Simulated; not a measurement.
# C2Se4Al2, r2SCAN: a self-consistent calculation at fixed positions

Program: an electronic-structure code (development build), plane waves with its own PAW datasets. The cell is a known structure type with other elements put in, at an estimated volume. It was generated, and needn't be a real material.

## Input

Lengths are in Å, energies in eV and positions fractional. Keys for the starting density, mixing and convergence are left out.

```yaml
crystal:
  lattice:
    - [0.0, 5.728392, 0.0]
    - [5.728392, 0.0, 0.0]
    - [2.864196, 2.864196, -5.169595]
  atoms:
    - { symbol: C, position: [0.0, 0.0, 0.0] }
    - { symbol: C, position: [0.75, 0.25, 0.5] }
    - { symbol: Se, position: [0.375, 0.395, 0.75] }
    - { symbol: Se, position: [0.605, 0.125, 0.25] }
    - { symbol: Se, position: [0.875, 0.855, 0.75] }
    - { symbol: Se, position: [0.145, 0.625, 0.25] }
    - { symbol: Al, position: [0.5, 0.5, 0.0] }
    - { symbol: Al, position: [0.25, 0.75, 0.5] }
kpoints:
  mp_grid: { grid: [4, 4, 4], shift: [0.0, 0.0, 0.0] }
magnetization:
  spin_polarized: false
scf:
  occupations: { method: fermi_dirac }
  lower_state_search: "off"
hamiltonian:
  pseudopotentials: { kind: paw }
  xc: r2scan
basis:
  ecutwfc: 500
```

## Result

- Free energy: -23488.8443 eV per cell, -2936.1055 eV per atom (its zero depends on the PAW datasets)
- Energy extrapolated to zero smearing: -23488.7359 eV per cell
- Valence electrons: 78
- k-points at the start of the run: 13
- Spin: not polarised

Electrons near each atom are the smooth valence density's integral over a sphere (radii in Å: C 1.06, Se 1.40, Al 1.40). The spheres may overlap, only waves up to 11 Å⁻¹ are summed, and the values aren't ionic charges.

| Atom | Electrons |
|---|---|
| C 1 | 3.08 |
| C 2 | 3.08 |
| Se 3 | 15.14 |
| Se 4 | 15.14 |
| Se 5 | 15.14 |
| Se 6 | 15.14 |
| Al 7 | 2.43 |
| Al 8 | 2.43 |

Long-wave Fourier components of the smooth valence density, as its integral over the cell times exp(-iG·r), in electrons:

| h k l | d, Å | Re | Im |
|---|---|---|---|
| 0 1 0 | 5.011 | -0.78 | 0.78 |
| 0 1 1 | 5.011 | -0.78 | -0.78 |
| 1 0 0 | 5.011 | -0.78 | -0.78 |
| 1 0 1 | 5.011 | -0.78 | 0.78 |
| 1 1 0 | 3.188 | 5.79 | 44.8 |
| 1 1 2 | 3.188 | 5.79 | -44.8 |
| 1 -1 1 | 3.188 | 5.79 | 44.8 |
| 1 -1 -1 | 3.188 | 5.79 | -44.8 |
| 0 1 2 | 2.953 | 3.65 | -3.65 |
| 0 1 -1 | 2.953 | 3.65 | 3.65 |
| 1 0 2 | 2.953 | 3.65 | 3.65 |
| 1 0 -1 | 2.953 | 3.65 | -3.65 |
| 0 2 1 | 2.864 | -36.6 | 0.00 |
| 2 0 1 | 2.864 | -36.6 | 0.00 |

This state isn't known to be the ground state.
